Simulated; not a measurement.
# PbO6Li8, a composed functional: a self-consistent calculation at fixed positions

Program: an electronic-structure code (development build), plane waves with its own PAW datasets. The cell is strained, with displaced atoms. It was generated, and needn't be a real material.

## Input

Lengths are in Å, energies in eV and positions fractional. Keys for the starting density, mixing and convergence are left out.

```yaml
crystal:
  lattice:
    - [5.506907, -0.00271, 0.005669]
    - [-2.7558, 4.762145, -0.003362]
    - [0.006893, -3.174429, 5.176777]
  atoms:
    - { symbol: Pb, position: [0.015034, 0.998356, 0.983307] }
    - { symbol: O, position: [0.440066, 0.174766, 0.247467] }
    - { symbol: O, position: [0.095832, 0.496003, 0.282609] }
    - { symbol: O, position: [0.7387, 0.802429, 0.238712] }
    - { symbol: O, position: [0.60718, 0.848694, 0.756642] }
    - { symbol: O, position: [0.903402, 0.529277, 0.754772] }
    - { symbol: O, position: [0.25301, 0.157012, 0.757682] }
    - { symbol: Li, position: [0.344591, 0.697498, 0.051308] }
    - { symbol: Li, position: [0.604443, 0.276881, 0.914155] }
    - { symbol: Li, position: [0.492911, 0.569941, 0.35664] }
    - { symbol: Li, position: [0.752287, 0.243354, 0.3629] }
    - { symbol: Li, position: [0.111375, 0.867653, 0.371159] }
    - { symbol: Li, position: [0.567943, 0.440576, 0.670722] }
    - { symbol: Li, position: [0.22924, 0.756133, 0.647454] }
    - { symbol: Li, position: [0.91205, 0.126218, 0.602902] }
kpoints:
  mp_grid: { grid: [4, 5, 4], shift: [0.0, 0.5, 0.0] }
magnetization:
  spin_polarized: false
scf:
  occupations: { method: methfessel_paxton, width: 0.0916 }
  lower_state_search: "off"
hamiltonian:
  pseudopotentials: { kind: paw }
  xc:
    exchange: { pbe: { weight: 1.0, kappa: 0.532, mu: 0.2312 } }
    correlation: lyp
basis:
  ecutwfc: 420
```

## Result

- Free energy: -16944.3737 eV per cell, -1129.6249 eV per atom (its zero depends on the PAW datasets)
- Energy extrapolated to zero smearing: -16944.3737 eV per cell
- Valence electrons: 74
- k-points at the start of the run: 42
- Spin: not polarised

Electrons near each atom are the smooth valence density's integral over a sphere (radii in Å: Pb 1.40, O 0.95, Li 1.40). The spheres may overlap, only waves up to 11 Å⁻¹ are summed, and the values aren't ionic charges.

| Atom | Electrons |
|---|---|
| Pb 1 | 12.30 |
| O 2 | 5.70 |
| O 3 | 5.67 |
| O 4 | 5.67 |
| O 5 | 5.67 |
| O 6 | 5.79 |
| O 7 | 5.76 |
| Li 8 | 3.00 |
| Li 9 | 3.61 |
| Li 10 | 4.43 |
| Li 11 | 4.52 |
| Li 12 | 3.83 |
| Li 13 | 4.60 |
| Li 14 | 4.26 |
| Li 15 | 3.61 |

Long-wave Fourier components of the smooth valence density, as its integral over the cell times exp(-iG·r), in electrons:

| h k l | d, Å | Re | Im |
|---|---|---|---|
| 0 0 1 | 5.176 | 5.85 | 1.59 |
| 1 0 0 | 4.558 | 5.73 | 0.62 |
| 1 -1 0 | 4.556 | 8.35 | -3.76 |
| 0 1 -1 | 4.552 | 9.09 | -2.08 |
| 1 -1 1 | 4.067 | 11.5 | 0.07 |
| 0 1 0 | 4.058 | 7.14 | 1.26 |
| 1 0 -1 | 4.058 | 6.14 | -2.61 |
| 1 0 1 | 3.012 | 2.85 | 0.66 |
| 0 1 -2 | 3.009 | 5.34 | -0.24 |
| 1 -1 -1 | 3.008 | 4.60 | -2.58 |
| 2 -1 0 | 2.753 | -5.18 | 1.55 |
| 1 -2 1 | 2.751 | -9.52 | 1.35 |
| 1 1 -1 | 2.749 | -8.08 | -0.18 |
| 1 -1 2 | 2.605 | 6.50 | 2.01 |

This state isn't known to be the ground state.
